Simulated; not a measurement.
# Cs2ICdAg2Cl2, a composed functional: a self-consistent calculation at fixed positions

Program: an electronic-structure code (development build), plane waves with its own PAW datasets. The cell is a crystal's, with a point defect. It was generated, and needn't be a real material.

## Input

Lengths are in Å, energies in eV and positions fractional. Keys for the starting density, mixing and convergence are left out.

```yaml
crystal:
  lattice:
    - [4.762057, 0.11493, 0.054377]
    - [2.194741, -7.452861, 0.008891]
    - [-0.085974, -0.017848, -7.346902]
  atoms:
    - { symbol: Cs, position: [0.427346, 0.189007, 0.262759] }
    - { symbol: Cs, position: [0.603452, 0.76634, 0.745223] }
    - { symbol: I, position: [0.344256, 0.381076, 0.731812] }
    - { symbol: Cd, position: [0.759466, 0.587096, 0.22892] }
    - { symbol: Ag, position: [0.869289, 0.208475, 0.753122] }
    - { symbol: Ag, position: [0.197723, 0.758857, 0.267205] }
    - { symbol: Cl, position: [0.998245, 0.023638, 0.500114] }
    - { symbol: Cl, position: [0.002162, 0.998185, 0.015182] }
kpoints:
  mp_grid: { grid: [4, 3, 3], shift: [0.0, 0.0, 0.5] }
magnetization:
  spin_polarized: false
scf:
  occupations: { method: fermi_dirac, width: 0.0108 }
  lower_state_search: "off"
hamiltonian:
  pseudopotentials: { kind: paw }
  xc:
    exchange: { pbe: { weight: 1.0, kappa: 0.576, mu: 0.2239 } }
    correlation: pbe
basis:
  ecutwfc: 420
```

## Result

- Free energy: -44433.5526 eV per cell, -5554.1941 eV per atom (its zero depends on the PAW datasets)
- Energy extrapolated to zero smearing: -44433.5514 eV per cell
- Valence electrons: 107
- k-points at the start of the run: 19
- Spin: not polarised

Electrons near each atom are the smooth valence density's integral over a sphere (radii in Å: Cs 1.40, I 1.40, Cd 1.40, Ag 1.40, Cl 1.28). The spheres may overlap, only waves up to 11 Å⁻¹ are summed, and the values aren't ionic charges.

| Atom | Electrons |
|---|---|
| Cs 1 | 6.70 |
| Cs 2 | 6.68 |
| I 3 | 15.19 |
| Cd 4 | 18.70 |
| Ag 5 | 18.22 |
| Ag 6 | 18.03 |
| Cl 7 | 6.31 |
| Cl 8 | 6.25 |

Long-wave Fourier components of the smooth valence density, as its integral over the cell times exp(-iG·r), in electrons:

| h k l | d, Å | Re | Im |
|---|---|---|---|
| 0 1 0 | 7.504 | -5.66 | -0.64 |
| 0 0 1 | 7.345 | -1.69 | -3.61 |
| 0 1 1 | 5.260 | 38.2 | 6.93 |
| 0 1 -1 | 5.239 | -40.0 | -4.20 |
| 1 0 0 | 4.600 | 10.7 | 2.75 |
| 1 1 0 | 4.472 | 20.3 | -4.46 |
| 1 0 -1 | 3.940 | 5.05 | 7.32 |
| 1 0 1 | 3.858 | -2.92 | 2.49 |
| 1 1 -1 | 3.855 | 5.64 | -8.71 |
| 1 1 1 | 3.786 | -9.31 | 2.47 |
| 0 2 0 | 3.752 | -17.3 | -10.8 |
| 0 0 2 | 3.673 | -53.8 | -3.43 |
| 1 -1 0 | 3.534 | 8.59 | -3.68 |
| 1 2 0 | 3.366 | 27.5 | -1.47 |

This state isn't known to be the ground state.
